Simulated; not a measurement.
# Cu3NbS4, r2SCAN +U: a self-consistent calculation at fixed positions

Program: an electronic-structure code (development build), plane waves with its own PAW datasets. The cell is strained, with displaced atoms. It was generated, and needn't be a real material.

## Input

Lengths are in Å, energies in eV and positions fractional. Keys for the starting density, mixing and convergence are left out.

```yaml
crystal:
  lattice:
    - [5.675901, 0.072557, 0.051113]
    - [0.072557, 5.443738, -0.174664]
    - [0.051113, -0.174664, 5.358208]
  atoms:
    - { symbol: Cu, position: [0.499244, 0.964675, 0.007944] }
    - { symbol: Cu, position: [0.98915, 0.517404, 0.990685] }
    - { symbol: Cu, position: [0.021547, 0.980296, 0.52276] }
    - { symbol: Nb, position: [0.982968, 0.022404, 0.013297] }
    - { symbol: S, position: [0.229971, 0.260647, 0.227604] }
    - { symbol: S, position: [0.254206, 0.748907, 0.754971] }
    - { symbol: S, position: [0.750574, 0.766136, 0.267005] }
    - { symbol: S, position: [0.750266, 0.250907, 0.745232] }
kpoints:
  mp_grid: { grid: [3, 4, 4], shift: [0.5, 0.5, 0.0] }
magnetization:
  spin_polarized: true
scf:
  occupations: { method: fermi_dirac }
hamiltonian:
  pseudopotentials: { kind: paw }
  xc: r2scan
  hubbard: { projectors: atomic, sites: [{ species: Cu, l: d, u_eff: 5.8 }] }
basis:
  ecutwfc: 500
```

## Result

- Free energy: -28084.4610 eV per cell, -3510.5576 eV per atom (its zero depends on the PAW datasets)
- Energy extrapolated to zero smearing: -28084.4609 eV per cell
- Valence electrons: 94
- k-points at the start of the run: 24
- Spin: collinear, with every site's spin moment under 0.01 μB

Electrons near each atom are the smooth valence density's integral over a sphere (radii in Å: Cu 1.40, Nb 1.40, S 1.32). The spheres may overlap, only waves up to 11 Å⁻¹ are summed, and the values aren't ionic charges.

| Atom | Electrons |
|---|---|
| Cu 1 | 18.69 |
| Cu 2 | 18.80 |
| Cu 3 | 18.81 |
| Nb 4 | 11.63 |
| S 5 | 5.49 |
| S 6 | 5.43 |
| S 7 | 5.42 |
| S 8 | 5.37 |

Long-wave Fourier components of the smooth valence density, as the integral over the cell of the density times exp(-iG·r), in electrons:

| h k l | d, Å | Re | Im |
|---|---|---|---|
| 1 0 0 | 5.674 | 28.1 | -0.09 |
| 0 1 0 | 5.434 | 27.1 | 6.39 |
| 0 0 1 | 5.349 | 27.7 | 1.86 |
| 1 1 0 | 3.978 | -7.09 | -3.39 |
| 0 1 -1 | 3.942 | -7.44 | 1.75 |
| 1 0 1 | 3.931 | -6.93 | 5.70 |
| 1 -1 0 | 3.872 | -7.80 | -0.24 |
| 1 0 -1 | 3.854 | -7.67 | 0.19 |
| 0 1 1 | 3.694 | -8.09 | 1.19 |
| 1 1 -1 | 3.245 | -37.5 | -16.1 |
| 1 -1 1 | 3.230 | -35.0 | -4.04 |
| 1 1 1 | 3.142 | -37.2 | 9.68 |
| 1 -1 -1 | 3.051 | -37.8 | 15.3 |
| 2 0 0 | 2.837 | 39.0 | -0.86 |

This state isn't known to be the ground state.
